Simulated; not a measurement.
# Hf2Cr4, a composed functional +U: a self-consistent calculation at fixed positions

Program: an electronic-structure code (development build), plane waves with its own PAW datasets. The cell is a known structure type with other elements put in, then strained and with its atoms displaced. It was generated, and needn't be a real material.

## Input

Lengths are in Å, energies in eV and positions fractional. Keys for the starting density, mixing and convergence are left out.

```yaml
crystal:
  lattice:
    - [0.116695, 3.580016, 3.660123]
    - [3.821853, 0.085723, 3.691095]
    - [3.912907, 3.702042, -0.005332]
  atoms:
    - { symbol: Hf, position: [0.042255, 0.965519, 0.008922] }
    - { symbol: Hf, position: [0.246688, 0.277657, 0.264582] }
    - { symbol: Cr, position: [0.572882, 0.588539, 0.688163] }
    - { symbol: Cr, position: [0.119024, 0.593466, 0.630221] }
    - { symbol: Cr, position: [0.61695, 0.634594, 0.106544] }
    - { symbol: Cr, position: [0.592752, 0.111997, 0.627453] }
kpoints:
  mp_grid: { grid: [4, 4, 4], shift: [0.5, 0.5, 0.5] }
magnetization:
  spin_polarized: false
scf:
  occupations: { method: fermi_dirac }
  lower_state_search: "off"
hamiltonian:
  pseudopotentials: { kind: paw }
  xc: { exchange: rpw86, correlation: pbe }
  hubbard:
    projectors: all-electron-ortho-atomic
    sites: [{ species: Cr, l: d, u_eff: 1.68 }]
basis:
  ecutwfc: 420
```

## Result

- Free energy: -45179.5640 eV per cell, -7529.9273 eV per atom (its zero depends on the PAW datasets)
- Energy extrapolated to zero smearing: -45179.4610 eV per cell
- Valence electrons: 108
- k-points at the start of the run: 32
- Spin: not polarised

Electrons near each atom are the smooth valence density's integral over a sphere (radii in Å: Hf 1.40, Cr 1.40). The spheres may overlap, only waves up to 11 Å⁻¹ are summed, and the values aren't ionic charges.

| Atom | Electrons |
|---|---|
| Hf 1 | 24.01 |
| Hf 2 | 23.98 |
| Cr 3 | 13.52 |
| Cr 4 | 13.54 |
| Cr 5 | 13.52 |
| Cr 6 | 13.54 |

Eigenvalues of the Hubbard occupation matrices (for one spin):

- Cr 3 3d: 0.48 0.52 0.52 0.53 0.56
- Cr 4 3d: 0.44 0.46 0.49 0.59 0.65
- Cr 5 3d: 0.43 0.46 0.52 0.60 0.61
- Cr 6 3d: 0.42 0.49 0.51 0.59 0.61

Long-wave Fourier components of the smooth valence density, as its integral over the cell times exp(-iG·r), in electrons:

| h k l | d, Å | Re | Im |
|---|---|---|---|
| 0 0 1 | 4.347 | 7.98 | -2.10 |
| 1 1 1 | 4.336 | 13.7 | -0.90 |
| 0 1 0 | 4.207 | -1.16 | -2.65 |
| 1 0 0 | 4.159 | 0.82 | -15.1 |
| 0 1 1 | 3.804 | -0.90 | 8.67 |
| 1 1 0 | 3.678 | 0.27 | 2.90 |
| 1 0 1 | 3.594 | -1.51 | -4.69 |
| 1 1 2 | 2.689 | 31.0 | -4.14 |
| 1 2 1 | 2.654 | 30.8 | -7.11 |
| 1 0 -1 | 2.635 | 28.8 | 5.97 |
| 0 1 -1 | 2.584 | 28.8 | 10.4 |
| 2 1 1 | 2.557 | 29.5 | -9.76 |
| 1 -1 0 | 2.542 | 28.7 | -2.07 |
| 1 2 2 | 2.314 | 18.6 | -21.6 |

This state isn't known to be the ground state.
